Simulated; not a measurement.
# Se4GeP, a composed functional: a self-consistent calculation at fixed positions

Program: an electronic-structure code (development build), plane waves with its own PAW datasets. The cell is a known structure type with other elements put in, at an estimated volume. It was generated, and needn't be a real material.

## Input

Lengths are in Å, energies in eV and positions fractional. Keys for the starting density, mixing and convergence are left out.

```yaml
crystal:
  lattice:
    - [0.0, 5.790042, 0.0]
    - [6.176045, 0.0, 0.0]
    - [3.088022, 2.895021, -4.984951]
  atoms:
    - { symbol: Se, position: [0.405, 0.315, 0.77] }
    - { symbol: Se, position: [0.825, 0.915, 0.77] }
    - { symbol: Se, position: [0.595, 0.085, 0.23] }
    - { symbol: Se, position: [0.175, 0.685, 0.23] }
    - { symbol: Ge, position: [0.5, 0.0, 0.0] }
    - { symbol: P, position: [0.0, 0.0, 0.0] }
kpoints:
  mp_grid: { grid: [4, 4, 4], shift: [0.0, 0.0, 0.0] }
magnetization:
  spin_polarized: false
scf:
  occupations: { method: fermi_dirac }
  lower_state_search: "off"
hamiltonian:
  pseudopotentials: { kind: paw }
  xc: { exchange: rpw86, correlation: pbe }
basis:
  ecutwfc: 420
```

## Result

- Free energy: -27101.9183 eV per cell, -4516.9864 eV per atom (its zero depends on the PAW datasets)
- Energy extrapolated to zero smearing: -27101.8710 eV per cell
- Valence electrons: 83
- k-points at the start of the run: 18
- Spin: not polarised

Electrons near each atom are the smooth valence density's integral over a sphere (radii in Å: Se 1.40, Ge 1.40, P 1.39). The spheres may overlap, only waves up to 11 Å⁻¹ are summed, and the values aren't ionic charges.

| Atom | Electrons |
|---|---|
| Se 1 | 15.27 |
| Se 2 | 15.27 |
| Se 3 | 15.27 |
| Se 4 | 15.27 |
| Ge 5 | 14.63 |
| P 6 | 4.55 |

Long-wave Fourier components of the smooth valence density, as its integral over the cell times exp(-iG·r), in electrons:

| h k l | d, Å | Re | Im |
|---|---|---|---|
| 0 1 1 | 5.250 | 28.2 | 0.00 |
| 0 1 0 | 5.250 | 28.2 | 0.00 |
| 1 0 0 | 5.007 | -18.8 | 0.00 |
| 1 0 1 | 5.007 | -18.8 | 0.00 |
| 0 0 1 | 4.985 | 22.1 | 0.00 |
| 1 1 1 | 4.224 | -12.4 | 0.00 |
| 1 -1 0 | 4.224 | -12.4 | 0.00 |
| 1 1 2 | 3.223 | -8.54 | -41.6 |
| 1 -1 -1 | 3.223 | -8.54 | -41.6 |
| 1 1 0 | 3.223 | -8.54 | 41.6 |
| 1 -1 1 | 3.223 | -8.54 | 41.6 |
| 0 2 1 | 3.088 | -23.9 | 0.00 |
| 0 1 2 | 2.926 | 3.54 | 0.00 |
| 0 1 -1 | 2.926 | 3.54 | 0.00 |

This state isn't known to be the ground state.
